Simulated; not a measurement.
# Cr2S2, r2SCAN +U: a self-consistent calculation at fixed positions

Program: an electronic-structure code (development build), plane waves with its own PAW datasets. The cell is a known structure type with other elements put in, at an estimated volume. It was generated, and needn't be a real material.

## Input

Lengths are in Å, energies in eV and positions fractional. Keys for the starting density, mixing and convergence are left out.

```yaml
crystal:
  lattice:
    - [0.0, 2.769862, 2.769862]
    - [5.539724, 0.0, 5.539724]
    - [2.769862, 2.769862, 0.0]
  atoms:
    - { symbol: Cr, position: [0.0, 0.0, 0.0], spin: 3.0 }
    - { symbol: Cr, position: [0.0, 0.5, 0.0], spin: 3.0 }
    - { symbol: S, position: [0.25, 0.125, 0.25] }
    - { symbol: S, position: [0.25, 0.625, 0.25] }
kpoints:
  mp_grid: { grid: [6, 3, 6], shift: [0.0, 0.5, 0.0] }
magnetization:
  spin_polarized: true
scf:
  occupations: { method: gaussian, width: 0.0153 }
hamiltonian:
  pseudopotentials: { kind: paw }
  xc: r2scan
  hubbard:
    projectors: all-electron-ortho-atomic
    sites: [{ species: Cr, l: d, u_eff: 1.23 }]
basis:
  ecutwfc: 500
```

## Result

- Free energy: -8578.7847 eV per cell, -2144.6962 eV per atom (its zero depends on the PAW datasets)
- Energy extrapolated to zero smearing: -8578.7845 eV per cell
- Valence electrons: 40
- k-points at the start of the run: 56 (the crystal's symmetry wasn't imposed)
- Spin: collinear
- Total spin moment of the cell: about 8.0 μB

Electrons near each atom are the smooth valence density's integral over a sphere (radii in Å: Cr 1.40, S 1.32). The spheres may overlap, only waves up to 11 Å⁻¹ are summed, and the values aren't ionic charges. The spin moments are the program's own, from other spheres that don't overlap.

| Atom | Electrons | Spin moment, μB |
|---|---|---|
| Cr 1 | 13.16 | 3.50 |
| Cr 2 | 13.16 | 3.50 |
| S 3 | 5.50 | -0.17 |
| S 4 | 5.50 | -0.17 |

Long-wave Fourier components of the smooth valence density, as the integral over the cell of the density times exp(-iG·r), in electrons:

| h k l | d, Å | Re | Im |
|---|---|---|---|
| 1 2 1 | 3.198 | 19.5 | 5.92 |
| 0 0 1 | 3.198 | 19.5 | -5.92 |
| 0 2 0 | 3.198 | 19.5 | -5.92 |
| 1 0 0 | 3.198 | 19.5 | -5.92 |
| 0 2 1 | 2.770 | 13.3 | 0.00 |
| 1 0 1 | 2.770 | 13.3 | 0.00 |
| 1 2 0 | 2.770 | 13.3 | 0.00 |
| 0 2 -1 | 1.959 | 14.6 | 0.00 |
| 1 0 -1 | 1.959 | 14.6 | 0.00 |
| 1 2 2 | 1.959 | 14.6 | 0.00 |
| 1 4 1 | 1.959 | 14.6 | 0.00 |
| 1 -2 0 | 1.959 | 14.6 | 0.00 |
| 2 2 1 | 1.959 | 14.6 | 0.00 |
| 0 4 1 | 1.670 | 10.7 | 0.30 |

This state isn't known to be the ground state.
